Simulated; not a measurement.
# Bi4I4S4, r2SCAN: a self-consistent calculation at fixed positions

Program: an electronic-structure code (development build), plane waves with its own PAW datasets. The cell is a slab in vacuum. It was generated, and needn't be a real material.

## Input

Lengths are in Å, energies in eV and positions fractional. Keys for the starting density, mixing and convergence are left out.

```yaml
crystal:
  lattice:
    - [9.042268, 0.0, 0.0]
    - [-0.300751, 10.212398, 0.0]
    - [0.0, 0.0, 19.36561313]
  atoms:
    - { symbol: Bi, position: [0.138027, 0.127664, 0.54776902] }
    - { symbol: Bi, position: [0.85406, 0.874548, 0.44648318] }
    - { symbol: Bi, position: [0.628174, 0.382425, 0.55227431] }
    - { symbol: Bi, position: [0.369087, 0.630561, 0.44319923] }
    - { symbol: I, position: [0.514437, 0.818701, 0.55882811] }
    - { symbol: I, position: [0.515826, 0.221414, 0.43892233] }
    - { symbol: I, position: [0.98239, 0.669155, 0.56107767] }
    - { symbol: I, position: [0.032035, 0.296975, 0.44831035] }
    - { symbol: S, position: [0.849527, 0.045821, 0.55307325] }
    - { symbol: S, position: [0.175611, 0.945142, 0.44680505] }
    - { symbol: S, position: [0.337049, 0.46758, 0.55454151] }
    - { symbol: S, position: [0.689181, 0.557319, 0.45108813] }
kpoints:
  mp_grid: { grid: [2, 2, 1], shift: [0.5, 0.0, 0.0] }
magnetization:
  spin_polarized: false
scf:
  occupations: { method: fermi_dirac }
  lower_state_search: "off"
hamiltonian:
  pseudopotentials: { kind: paw }
  xc: r2scan
efield:
  axis: 3
  dipole_correction: true
basis:
  ecutwfc: 500
```

## Result

- Free energy: -83378.8530 eV per cell, -6948.2378 eV per atom (its zero depends on the PAW datasets)
- Energy extrapolated to zero smearing: -83378.8493 eV per cell
- Valence electrons: 152
- k-points at the start of the run: 2
- Spin: not polarised

Electrons near each atom are the smooth valence density's integral over a sphere (radii in Å: Bi 1.40, I 1.40, S 1.32). The spheres may overlap, only waves up to 11 Å⁻¹ are summed, and the values aren't ionic charges.

| Atom | Electrons |
|---|---|
| Bi 1 | 12.64 |
| Bi 2 | 12.49 |
| Bi 3 | 12.59 |
| Bi 4 | 12.50 |
| I 5 | 15.00 |
| I 6 | 15.05 |
| I 7 | 15.00 |
| I 8 | 15.09 |
| S 9 | 5.12 |
| S 10 | 5.07 |
| S 11 | 5.09 |
| S 12 | 5.07 |

Long-wave Fourier components of the smooth valence density, as its integral over the cell times exp(-iG·r), in electrons:

| h k l | d, Å | Re | Im |
|---|---|---|---|
| 0 0 1 | 19.366 | -141 | 0.04 |
| 0 1 0 | 10.212 | -3.27 | -0.69 |
| 0 0 2 | 9.683 | 109 | -0.05 |
| 1 0 0 | 9.038 | -1.04 | 1.80 |
| 0 1 1 | 9.033 | -4.04 | 0.35 |
| 0 1 -1 | 9.033 | 9.92 | 1.72 |
| 1 0 1 | 8.190 | -0.94 | -0.51 |
| 1 0 -1 | 8.190 | 2.16 | -2.75 |
| 0 1 2 | 7.027 | 10.2 | -0.81 |
| 0 1 -2 | 7.027 | -14.3 | -3.01 |
| 1 -1 0 | 6.869 | 17.7 | 1.18 |
| 1 1 0 | 6.671 | 7.38 | -0.65 |
| 1 0 2 | 6.607 | 3.20 | -0.60 |
| 1 0 -2 | 6.607 | -2.17 | 2.90 |

This state isn't known to be the ground state.
